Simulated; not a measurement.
# PrK3O8Cu2, r2SCAN: a self-consistent calculation at fixed positions

Program: an electronic-structure code (development build), plane waves with its own PAW datasets. The cell is a known structure type with other elements put in, at an estimated volume. It was generated, and needn't be a real material.

## Input

Lengths are in Å, energies in eV and positions fractional. Keys for the starting density, mixing and convergence are left out.

```yaml
crystal:
  lattice:
    - [5.8134488, 0.0, 0.0]
    - [-2.9067244, 5.03459849, 0.0]
    - [0.0, 0.0, 7.52702265]
  atoms:
    - { symbol: Pr, position: [0.0, 0.0, 0.5] }
    - { symbol: K, position: [0.6667, 0.3333, 0.7032] }
    - { symbol: K, position: [0.3333, 0.6667, 0.2968] }
    - { symbol: O, position: [0.6667, 0.3333, 0.0409] }
    - { symbol: O, position: [0.3333, 0.6667, 0.9591] }
    - { symbol: Cu, position: [0.6667, 0.3333, 0.2531] }
    - { symbol: Cu, position: [0.3333, 0.6667, 0.7469] }
    - { symbol: K, position: [0.0, 0.0, 0.0] }
    - { symbol: O, position: [0.1732, 0.3463, 0.6717] }
    - { symbol: O, position: [0.6537, 0.8269, 0.6717] }
    - { symbol: O, position: [0.1731, 0.8268, 0.6717] }
    - { symbol: O, position: [0.3463, 0.1732, 0.3283] }
    - { symbol: O, position: [0.8269, 0.6537, 0.3283] }
    - { symbol: O, position: [0.8268, 0.1731, 0.3283] }
kpoints:
  mp_grid: { grid: [4, 4, 3], shift: [0.0, 0.0, 0.5] }
magnetization:
  spin_polarized: false
scf:
  occupations: { method: fermi_dirac, width: 0.0902 }
  lower_state_search: standard
hamiltonian:
  pseudopotentials: { kind: paw }
  xc: r2scan
basis:
  ecutwfc: 500
```

## Result

- Free energy: -29381.8345 eV per cell, -2098.7025 eV per atom (its zero depends on the PAW datasets)
- Energy extrapolated to zero smearing: -29381.6252 eV per cell
- Valence electrons: 126
- k-points at the start of the run: 17
- Spin: not polarised

Electrons near each atom are the smooth valence density's integral over a sphere (radii in Å: Pr 1.40, K 1.40, O 0.95, Cu 1.40). The spheres may overlap, only waves up to 11 Å⁻¹ are summed, and the values aren't ionic charges.

| Atom | Electrons |
|---|---|
| Pr 1 | 10.79 |
| K 2 | 7.83 |
| K 3 | 7.83 |
| O 4 | 5.66 |
| O 5 | 5.66 |
| Cu 6 | 21.45 |
| Cu 7 | 21.45 |
| K 8 | 7.80 |
| O 9 | 5.72 |
| O 10 | 5.72 |
| O 11 | 5.72 |
| O 12 | 5.72 |
| O 13 | 5.72 |
| O 14 | 5.72 |

Long-wave Fourier components of the smooth valence density, as its integral over the cell times exp(-iG·r), in electrons:

| h k l | d, Å | Re | Im |
|---|---|---|---|
| 0 0 1 | 7.527 | -13.6 | 0.00 |
| 0 1 0 | 5.035 | -9.19 | 0.00 |
| 1 0 0 | 5.035 | -9.19 | 0.00 |
| 1 -1 0 | 5.035 | -9.22 | 0.00 |
| 0 1 1 | 4.185 | -34.6 | 0.00 |
| 0 1 -1 | 4.185 | 22.0 | 0.00 |
| 1 0 1 | 4.185 | 22.0 | 0.00 |
| 1 0 -1 | 4.185 | -34.6 | 0.00 |
| 1 -1 1 | 4.185 | -34.6 | 0.00 |
| 1 -1 -1 | 4.185 | 22.0 | 0.00 |
| 0 0 2 | 3.764 | -35.8 | 0.00 |
| 0 1 2 | 3.014 | 22.6 | 0.00 |
| 0 1 -2 | 3.014 | 24.0 | 0.00 |
| 1 0 2 | 3.014 | 24.0 | 0.00 |

This state isn't known to be the ground state.
